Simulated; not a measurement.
# Tb3Ga3Mg3, r2SCAN: a self-consistent calculation at fixed positions

Program: an electronic-structure code (development build), plane waves with its own PAW datasets. The cell is a known structure type with other elements put in, then strained and with its atoms displaced. It was generated, and needn't be a real material.

## Input

Lengths are in Å, energies in eV and positions fractional. Keys for the starting density, mixing and convergence are left out.

```yaml
crystal:
  lattice:
    - [3.75732, 6.428213, 0.044]
    - [-3.694689, 6.392053, -0.004319]
    - [0.029273, 0.013879, 4.507972]
  atoms:
    - { symbol: Tb, position: [0.428347, 0.584906, 0.007517] }
    - { symbol: Tb, position: [0.569832, 0.009961, 0.005425] }
    - { symbol: Tb, position: [0.987469, 0.422741, 0.039846] }
    - { symbol: Ga, position: [0.013106, 0.970894, 0.97342] }
    - { symbol: Ga, position: [0.358856, 0.324507, 0.566417] }
    - { symbol: Ga, position: [0.673285, 0.642987, 0.527351] }
    - { symbol: Mg, position: [0.765385, 0.253701, 0.532352] }
    - { symbol: Mg, position: [0.246034, 0.007097, 0.520173] }
    - { symbol: Mg, position: [0.004584, 0.757968, 0.567752] }
kpoints:
  mp_grid: { grid: [3, 3, 4], shift: [0.0, 0.5, 0.5] }
magnetization:
  spin_polarized: false
scf:
  occupations: { method: gaussian, width: 0.0592 }
  lower_state_search: standard
hamiltonian:
  pseudopotentials: { kind: paw }
  xc: r2scan
basis:
  ecutwfc: 500
```

## Result

- Free energy: -47007.7272 eV per cell, -5223.0808 eV per atom (its zero depends on the PAW datasets)
- Energy extrapolated to zero smearing: -47007.7235 eV per cell
- Valence electrons: 126
- k-points at the start of the run: 18
- Spin: not polarised

Electrons near each atom are the smooth valence density's integral over a sphere (radii in Å: Tb 1.40, Ga 1.40, Mg 1.40). The spheres may overlap, only waves up to 11 Å⁻¹ are summed, and the values aren't ionic charges.

| Atom | Electrons |
|---|---|
| Tb 1 | 16.74 |
| Tb 2 | 16.72 |
| Tb 3 | 16.71 |
| Ga 4 | 12.12 |
| Ga 5 | 12.08 |
| Ga 6 | 12.14 |
| Mg 7 | 9.00 |
| Mg 8 | 8.93 |
| Mg 9 | 9.00 |

Long-wave Fourier components of the smooth valence density, as its integral over the cell times exp(-iG·r), in electrons:

| h k l | d, Å | Re | Im |
|---|---|---|---|
| 1 0 0 | 6.469 | -4.55 | 1.18 |
| 0 1 0 | 6.415 | -4.28 | 0.10 |
| 1 1 0 | 6.410 | -0.37 | -2.20 |
| 0 0 1 | 4.508 | 9.76 | 9.51 |
| 1 -1 0 | 3.726 | 5.56 | -0.46 |
| 1 0 1 | 3.724 | 2.89 | -1.99 |
| 2 1 0 | 3.723 | 9.82 | -10.1 |
| 0 1 -1 | 3.702 | 3.66 | 0.22 |
| 1 1 1 | 3.698 | -5.42 | 5.29 |
| 1 2 0 | 3.692 | 5.10 | 16.9 |
| 1 1 -1 | 3.677 | 6.55 | -2.01 |
| 0 1 1 | 3.674 | 2.04 | 5.90 |
| 1 0 -1 | 3.674 | -0.13 | -0.61 |
| 2 0 0 | 3.235 | 22.2 | 2.66 |

This state isn't known to be the ground state.
